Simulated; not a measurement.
# N4Ti4I4, a composed functional +U: a self-consistent calculation at fixed positions

Program: an electronic-structure code (development build), plane waves with its own PAW datasets. The cell is a slab in vacuum. It was generated, and needn't be a real material.

## Input

Lengths are in Å, energies in eV and positions fractional. Keys for the starting density, mixing and convergence are left out.

```yaml
crystal:
  lattice:
    - [8.849934, 0.0, 0.0]
    - [-0.009479, 3.894755, 0.0]
    - [0.0, 0.0, 22.48244572]
  atoms:
    - { symbol: "N", position: [0.962432, 0.008788, 0.46493906] }
    - { symbol: "N", position: [0.987096, 0.98147, 0.61143591] }
    - { symbol: "N", position: [0.040124, 0.500215, 0.37807275] }
    - { symbol: "N", position: [0.052806, 0.539129, 0.54724583] }
    - { symbol: Ti, position: [0.082237, 0.03288, 0.38789513], spin: 1.0 }
    - { symbol: Ti, position: [0.092957, 0.011204, 0.53690676], spin: 1.0 }
    - { symbol: Ti, position: [0.911562, 0.457484, 0.46769327], spin: 1.0 }
    - { symbol: Ti, position: [0.933687, 0.458661, 0.61491542], spin: 1.0 }
    - { symbol: I, position: [0.316155, 0.005946, 0.46529379] }
    - { symbol: I, position: [0.321783, 0.992853, 0.62192725] }
    - { symbol: I, position: [0.682216, 0.476014, 0.39029813] }
    - { symbol: I, position: [0.685128, 0.549736, 0.54564295] }
kpoints:
  mp_grid: { grid: [2, 5, 1], shift: [0.5, 0.0, 0.0] }
magnetization:
  spin_polarized: true
scf:
  occupations: { method: cold, width: 0.0204 }
hamiltonian:
  pseudopotentials: { kind: paw }
  xc: { exchange: { rpw86: 0.11, pbe: 0.89 }, correlation: lyp }
  hubbard:
    projectors: all-electron-ortho-atomic
    sites: [{ species: Ti, l: d, u_eff: 2.22 }]
efield:
  axis: 3
  dipole_correction: true
  amplitude: 0.093
basis:
  ecutwfc: 420
```

## Result

- Free energy: -41609.9199 eV per cell, -3467.4933 eV per atom (its zero depends on the PAW datasets)
- Energy extrapolated to zero smearing: -41609.9199 eV per cell
- Valence electrons: 136
- k-points at the start of the run: 5
- Spin: collinear, with every site's spin moment under 0.01 μB

Electrons near each atom are the smooth valence density's integral over a sphere (radii in Å: N 1.02, Ti 1.40, I 1.40). The spheres may overlap, only waves up to 11 Å⁻¹ are summed, and the values aren't ionic charges.

| Atom | Electrons |
|---|---|
| N 1 | 5.10 |
| N 2 | 4.94 |
| N 3 | 4.80 |
| N 4 | 5.07 |
| Ti 5 | 11.22 |
| Ti 6 | 11.87 |
| Ti 7 | 11.43 |
| Ti 8 | 11.38 |
| I 9 | 15.22 |
| I 10 | 15.11 |
| I 11 | 15.13 |
| I 12 | 15.17 |

Long-wave Fourier components of the smooth valence density, as the integral over the cell of the density times exp(-iG·r), in electrons:

| h k l | d, Å | Re | Im |
|---|---|---|---|
| 0 0 1 | 22.482 | -116 | 2.67 |
| 0 0 2 | 11.241 | 65.7 | -3.48 |
| 1 0 0 | 8.850 | 30.8 | -2.33 |
| 1 0 1 | 8.235 | -18.8 | 1.11 |
| 1 0 -1 | 8.235 | -34.3 | 1.57 |
| 0 0 3 | 7.494 | -11.4 | 2.09 |
| 1 0 2 | 6.954 | 6.43 | 0.24 |
| 1 0 -2 | 6.954 | 25.0 | 0.97 |
| 1 0 3 | 5.719 | -0.84 | 0.29 |
| 1 0 -3 | 5.719 | -6.40 | -3.10 |
| 0 0 4 | 5.621 | -23.2 | 0.17 |
| 1 0 4 | 4.745 | 3.70 | -3.03 |
| 1 0 -4 | 4.745 | -12.8 | 2.52 |
| 0 0 5 | 4.497 | 28.5 | -1.49 |

This state isn't known to be the ground state.
